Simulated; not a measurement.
# Li2O8P2Ni2, a composed functional: a self-consistent calculation at fixed positions

Program: an electronic-structure code (development build), plane waves with its own PAW datasets. The cell is a slab in vacuum. It was generated, and needn't be a real material.

## Input

Lengths are in Å, energies in eV and positions fractional. Keys for the starting density, mixing and convergence are left out.

```yaml
crystal:
  lattice:
    - [4.829054, 0.0, 0.0]
    - [-1.893895, -4.382814, 0.0]
    - [0.0, 0.0, 17.61329]
  atoms:
    - { symbol: Li, position: [0.321302, 0.66141, 0.209273] }
    - { symbol: Li, position: [0.683602, 0.356104, 0.035008] }
    - { symbol: O, position: [0.711392, 0.235134, 0.280552] }
    - { symbol: O, position: [0.273911, 0.752156, 0.114399] }
    - { symbol: O, position: [0.24363, 0.759946, 0.311828] }
    - { symbol: O, position: [0.763203, 0.218697, 0.130061] }
    - { symbol: P, position: [0.661168, 0.345508, 0.208277] }
    - { symbol: P, position: [0.358302, 0.655777, 0.041695] }
    - { symbol: O, position: [0.766751, 0.72929, 0.204715] }
    - { symbol: O, position: [0.266773, 0.291416, 0.028558] }
    - { symbol: O, position: [0.728602, 0.770069, 0.036481] }
    - { symbol: O, position: [0.290954, 0.232015, 0.210183] }
    - { symbol: Ni, position: [0.026695, 0.016843, 0.304339], spin: 2.0 }
    - { symbol: Ni, position: [0.004433, 0.021437, 0.124003], spin: -2.0 }
kpoints:
  mp_grid: { grid: [4, 4, 1], shift: [0.0, 0.0, 0.0] }
magnetization:
  spin_polarized: true
scf:
  occupations: { method: fermi_dirac }
hamiltonian:
  pseudopotentials: { kind: paw }
  xc: { exchange: { slater: 0.17, b88: 0.83 }, correlation: pbe }
basis:
  ecutwfc: 420
```

## Result

- Free energy: -18086.7656 eV per cell, -1291.9118 eV per atom (its zero depends on the PAW datasets)
- Energy extrapolated to zero smearing: -18086.6829 eV per cell
- Valence electrons: 100
- k-points at the start of the run: 10
- Spin: collinear
- Total spin moment of the cell: about 1.8 μB

Electrons near each atom are the smooth valence density's integral over a sphere (radii in Å: Li 1.40, O 0.95, P 1.39, Ni 1.38). The spheres may overlap, only waves up to 11 Å⁻¹ are summed, and the values aren't ionic charges. The spin moments are the program's own, from other spheres that don't overlap.

| Atom | Electrons | Spin moment, μB |
|---|---|---|
| Li 1 | 4.00 | 0.00 |
| Li 2 | 3.61 | 0.00 |
| O 3 | 5.93 | 0.03 |
| O 4 | 5.96 | 0.06 |
| O 5 | 5.39 | 0.78 |
| O 6 | 5.86 | -0.04 |
| P 7 | 8.64 | 0.00 |
| P 8 | 7.74 | 0.06 |
| O 9 | 5.74 | 0.01 |
| O 10 | 5.74 | 0.06 |
| O 11 | 5.75 | 0.04 |
| O 12 | 5.81 | 0.02 |
| Ni 13 | 17.22 | 1.43 |
| Ni 14 | 18.04 | -1.35 |

Long-wave Fourier components of the smooth valence density, as its integral over the cell times exp(-iG·r), in electrons:

| h k l | d, Å | Re | Im |
|---|---|---|---|
| 0 0 1 | 17.613 | 36.2 | -72.2 |
| 0 0 2 | 8.807 | -21.5 | -29.0 |
| 0 0 3 | 5.871 | 4.81 | -3.02 |
| 1 0 0 | 4.433 | 21.9 | -2.94 |
| 0 0 4 | 4.403 | -0.99 | -23.4 |
| 0 1 0 | 4.383 | 25.9 | -3.09 |
| 1 0 1 | 4.299 | -0.45 | -18.3 |
| 1 0 -1 | 4.299 | 2.87 | 21.0 |
| 0 1 1 | 4.253 | -1.28 | -23.7 |
| 0 1 -1 | 4.253 | 5.49 | 22.2 |
| 1 -1 0 | 4.012 | 25.6 | 0.62 |
| 1 0 2 | 3.960 | -7.19 | -2.87 |
| 1 0 -2 | 3.960 | -14.8 | 2.28 |
| 0 1 2 | 3.924 | -14.4 | 0.51 |

This state isn't known to be the ground state.
